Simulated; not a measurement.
# Cl6Al2, PBE: a self-consistent calculation at fixed positions

Program: an electronic-structure code (development build), plane waves with its own PAW datasets. The cell matches entry 1535669 of the Crystallography Open Database, at 1.006 times its volume per atom.

## Input

Lengths are in Å, energies in eV and positions fractional. Keys for the starting density, mixing and convergence are left out.

```yaml
crystal:
  lattice:
    - [2.963373, 5.128028, 0.0]
    - [2.963373, -5.128028, 0.0]
    - [1.929479, 0.0, -5.851333]
  atoms:
    - { symbol: Cl, position: [0.42689, 0.06951, 0.2248] }
    - { symbol: Cl, position: [0.93049, 0.57311, 0.7752] }
    - { symbol: Cl, position: [0.57311, 0.93049, 0.7752] }
    - { symbol: Cl, position: [0.06951, 0.42689, 0.2248] }
    - { symbol: Cl, position: [0.2147, 0.2147, 0.7737] }
    - { symbol: Cl, position: [0.7853, 0.7853, 0.2263] }
    - { symbol: Al, position: [0.1662, 0.8338, 0.0] }
    - { symbol: Al, position: [0.8338, 0.1662, 0.0] }
kpoints:
  mp_grid: { grid: [4, 4, 3], shift: [0.5, 0.5, 0.5] }
magnetization:
  spin_polarized: false
scf:
  occupations: { method: fermi_dirac, width: 0.0123 }
  lower_state_search: "off"
hamiltonian:
  pseudopotentials: { kind: paw }
  xc: pbe
basis:
  ecutwfc: 420
```

## Result

- Free energy: -7563.9992 eV per cell, -945.4999 eV per atom (its zero depends on the PAW datasets)
- Energy extrapolated to zero smearing: -7563.9992 eV per cell
- Valence electrons: 48
- k-points at the start of the run: 16
- Spin: not polarised

Electrons near each atom are the smooth valence density's integral over a sphere (radii in Å: Cl 1.28, Al 1.40). The spheres may overlap, only waves up to 11 Å⁻¹ are summed, and the values aren't ionic charges.

| Atom | Electrons |
|---|---|
| Cl 1 | 6.30 |
| Cl 2 | 6.30 |
| Cl 3 | 6.30 |
| Cl 4 | 6.30 |
| Cl 5 | 6.30 |
| Cl 6 | 6.30 |
| Al 7 | 2.48 |
| Al 8 | 2.48 |

Long-wave Fourier components of the smooth valence density, as its integral over the cell times exp(-iG·r), in electrons:

| h k l | d, Å | Re | Im |
|---|---|---|---|
| 0 0 1 | 5.851 | 9.03 | 0.00 |
| 1 -1 0 | 5.128 | -4.24 | 0.00 |
| 0 1 0 | 4.934 | 3.92 | 0.00 |
| 1 0 0 | 4.934 | 3.92 | 0.00 |
| 0 1 1 | 4.417 | 2.65 | 0.00 |
| 1 0 1 | 4.417 | 2.65 | 0.00 |
| 1 -1 1 | 3.857 | -1.34 | 0.00 |
| 1 -1 -1 | 3.857 | -1.34 | 0.00 |
| 0 0 2 | 2.926 | -18.4 | 0.00 |
| 1 -2 0 | 2.922 | 0.67 | 0.00 |
| 2 -1 0 | 2.922 | 0.67 | 0.00 |
| 1 1 1 | 2.918 | 0.19 | 0.00 |
| 0 1 2 | 2.888 | -1.02 | 0.00 |
| 1 0 2 | 2.888 | -1.02 | 0.00 |

This state isn't known to be the ground state.
